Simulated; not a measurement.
# LaBi2O4I, PBE: a self-consistent calculation at fixed positions

Program: an electronic-structure code (development build), plane waves with its own PAW datasets. The cell is a slab in vacuum. It was generated, and needn't be a real material.

## Input

Lengths are in Å, energies in eV and positions fractional. Keys for the starting density, mixing and convergence are left out.

```yaml
crystal:
  lattice:
    - [9.291398, 0.0, 0.0]
    - [-0.027513, 3.996284, 0.0]
    - [0.0, 0.0, 15.543014]
  atoms:
    - { symbol: La, position: [0.996807, 0.982559, 0.196895] }
    - { symbol: Bi, position: [0.7314, 0.527602, 0.062758] }
    - { symbol: Bi, position: [0.259382, 0.495913, 0.07357] }
    - { symbol: O, position: [0.810741, 0.507375, 0.184692] }
    - { symbol: O, position: [0.826171, 0.06878, 0.063055] }
    - { symbol: O, position: [0.158304, 0.532159, 0.199568] }
    - { symbol: O, position: [0.157186, 0.995484, 0.046734] }
    - { symbol: I, position: [0.49153, 0.041622, 0.191973] }
kpoints:
  mp_grid: { grid: [2, 5, 1], shift: [0.0, 0.5, 0.0] }
magnetization:
  spin_polarized: false
scf:
  occupations: { method: fermi_dirac }
  lower_state_search: "off"
hamiltonian:
  pseudopotentials: { kind: paw }
  xc: pbe
basis:
  ecutwfc: 420
```

## Result

- Free energy: -40827.3550 eV per cell, -5103.4194 eV per atom (its zero depends on the PAW datasets)
- Energy extrapolated to zero smearing: -40827.3549 eV per cell
- Valence electrons: 82
- k-points at the start of the run: 6
- Spin: not polarised

Electrons near each atom are the smooth valence density's integral over a sphere (radii in Å: La 1.40, Bi 1.40, O 0.95, I 1.40). The spheres may overlap, only waves up to 11 Å⁻¹ are summed, and the values aren't ionic charges.

| Atom | Electrons |
|---|---|
| La 1 | 8.11 |
| Bi 2 | 12.89 |
| Bi 3 | 12.68 |
| O 4 | 5.62 |
| O 5 | 5.64 |
| O 6 | 5.60 |
| O 7 | 5.56 |
| I 8 | 15.06 |

Long-wave Fourier components of the smooth valence density, as the integral over the cell of the density times exp(-iG·r), in electrons:

| h k l | d, Å | Re | Im |
|---|---|---|---|
| 0 0 1 | 15.543 | 51.3 | -52.7 |
| 1 0 0 | 9.291 | 2.42 | 0.10 |
| 1 0 1 | 7.975 | 2.36 | 1.01 |
| 1 0 -1 | 7.975 | 3.44 | 0.69 |
| 0 0 2 | 7.771 | -1.25 | -51.3 |
| 1 0 2 | 5.961 | 4.37 | 0.84 |
| 1 0 -2 | 5.961 | 3.35 | 2.20 |
| 0 0 3 | 5.181 | -16.5 | -15.9 |
| 2 0 0 | 4.646 | -12.9 | -1.34 |
| 1 0 3 | 4.525 | 5.51 | -2.37 |
| 1 0 -3 | 4.525 | 2.44 | 3.28 |
| 2 0 1 | 4.451 | -19.1 | -3.37 |
| 2 0 -1 | 4.451 | -19.5 | 0.76 |
| 0 1 0 | 3.996 | -2.21 | -1.84 |

This state isn't known to be the ground state.
